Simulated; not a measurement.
# TiCa11S12, r2SCAN: a self-consistent calculation at fixed positions

Program: an electronic-structure code (development build), plane waves with its own PAW datasets. The cell is a crystal's, with a point defect. It was generated, and needn't be a real material.

## Input

Lengths are in Å, energies in eV and positions fractional. Keys for the starting density, mixing and convergence are left out.

```yaml
crystal:
  lattice:
    - [0.0, 5.74170554, 5.74170554]
    - [5.74170554, 0.0, 5.74170554]
    - [8.61255831, 8.61255831, 0.0]
  atoms:
    - { symbol: Ti, position: [0.0, 0.0, 0.0] }
    - { symbol: Ca, position: [0.0, 0.0, 0.333333333] }
    - { symbol: Ca, position: [0.0, 0.0, 0.666666667] }
    - { symbol: Ca, position: [0.0, 0.5, 0.0] }
    - { symbol: Ca, position: [0.0, 0.5, 0.333333333] }
    - { symbol: Ca, position: [0.0, 0.5, 0.666666667] }
    - { symbol: Ca, position: [0.5, 0.0, 0.0] }
    - { symbol: Ca, position: [0.5, 0.0, 0.333333333] }
    - { symbol: Ca, position: [0.5, 0.0, 0.666666667] }
    - { symbol: Ca, position: [0.5, 0.5, 0.0] }
    - { symbol: Ca, position: [0.5, 0.5, 0.333333333] }
    - { symbol: Ca, position: [0.5, 0.5, 0.666666667] }
    - { symbol: S, position: [0.25, 0.25, 0.166666667] }
    - { symbol: S, position: [0.25, 0.25, 0.5] }
    - { symbol: S, position: [0.257474063, 0.257474063, 0.828350625] }
    - { symbol: S, position: [0.257474063, 0.742525937, 0.171649375] }
    - { symbol: S, position: [0.25, 0.75, 0.5] }
    - { symbol: S, position: [0.257474063, 0.742525937, 0.828350625] }
    - { symbol: S, position: [0.742525937, 0.257474063, 0.171649375] }
    - { symbol: S, position: [0.75, 0.25, 0.5] }
    - { symbol: S, position: [0.742525937, 0.257474063, 0.828350625] }
    - { symbol: S, position: [0.742525937, 0.742525937, 0.171649375] }
    - { symbol: S, position: [0.75, 0.75, 0.5] }
    - { symbol: S, position: [0.75, 0.75, 0.833333333] }
kpoints:
  mp_grid: { grid: [3, 3, 2], shift: [0.0, 0.0, 0.5] }
magnetization:
  spin_polarized: true
  initial_magnetization: 1.0
scf:
  occupations: { method: gaussian, width: 0.0433 }
hamiltonian:
  pseudopotentials: { kind: paw }
  xc: r2scan
basis:
  ecutwfc: 500
total_charge: 1
```

## Result

- Free energy: -33474.5366 eV per cell, -1394.7724 eV per atom (its zero depends on the PAW datasets)
- Energy extrapolated to zero smearing: -33474.5366 eV per cell
- Valence electrons: 193
- k-points at the start of the run: 9 (the crystal's symmetry wasn't imposed)
- Spin: collinear
- Total spin moment of the cell: about 1.0 μB

Electrons near each atom are the smooth valence density's integral over a sphere (radii in Å: Ti 1.40, Ca 1.40, S 1.32). The spheres may overlap, only waves up to 11 Å⁻¹ are summed, and the values aren't ionic charges. The spin moments are the program's own, from other spheres that don't overlap.

| Atom | Electrons | Spin moment, μB |
|---|---|---|
| Ti 1 | 10.14 | 1.07 |
| Ca 2 | 8.39 | 0.00 |
| Ca 3 | 8.39 | 0.00 |
| Ca 4 | 8.39 | 0.00 |
| Ca 5 | 8.39 | 0.00 |
| Ca 6 | 8.39 | 0.00 |
| Ca 7 | 8.39 | 0.00 |
| Ca 8 | 8.39 | 0.00 |
| Ca 9 | 8.39 | 0.00 |
| Ca 10 | 8.39 | 0.00 |
| Ca 11 | 8.43 | 0.00 |
| Ca 12 | 8.43 | 0.00 |
| S 13 | 5.40 | 0.00 |
| S 14 | 5.39 | 0.00 |
| S 15 | 5.35 | -0.03 |
| S 16 | 5.35 | -0.03 |
| S 17 | 5.39 | -0.01 |
| S 18 | 5.35 | -0.02 |
| S 19 | 5.35 | -0.02 |
| S 20 | 5.39 | -0.01 |
| S 21 | 5.35 | -0.03 |
| S 22 | 5.35 | -0.03 |
| S 23 | 5.39 | 0.00 |
| S 24 | 5.40 | 0.00 |

Long-wave Fourier components of the smooth valence density, as its integral over the cell times exp(-iG·r), in electrons:

| h k l | d, Å | Re | Im |
|---|---|---|---|
| 0 0 1 | 9.945 | 0.88 | 0.00 |
| 1 1 1 | 7.032 | 0.72 | 0.00 |
| 0 1 1 | 6.630 | 1.21 | 0.00 |
| 0 1 0 | 6.630 | 0.42 | 0.00 |
| 1 0 0 | 6.630 | 0.43 | 0.00 |
| 1 0 1 | 6.630 | 1.25 | 0.00 |
| 1 1 2 | 5.742 | 0.58 | 0.00 |
| 1 1 0 | 5.742 | 1.77 | 0.00 |
| 0 0 2 | 4.973 | 0.56 | 0.00 |
| 0 1 2 | 4.824 | 2.00 | 0.00 |
| 0 1 -1 | 4.824 | 1.14 | 0.00 |
| 1 0 -1 | 4.824 | 1.14 | 0.00 |
| 1 0 2 | 4.824 | 2.05 | 0.00 |
| 1 1 3 | 4.060 | 1.83 | 0.00 |

This state isn't known to be the ground state.
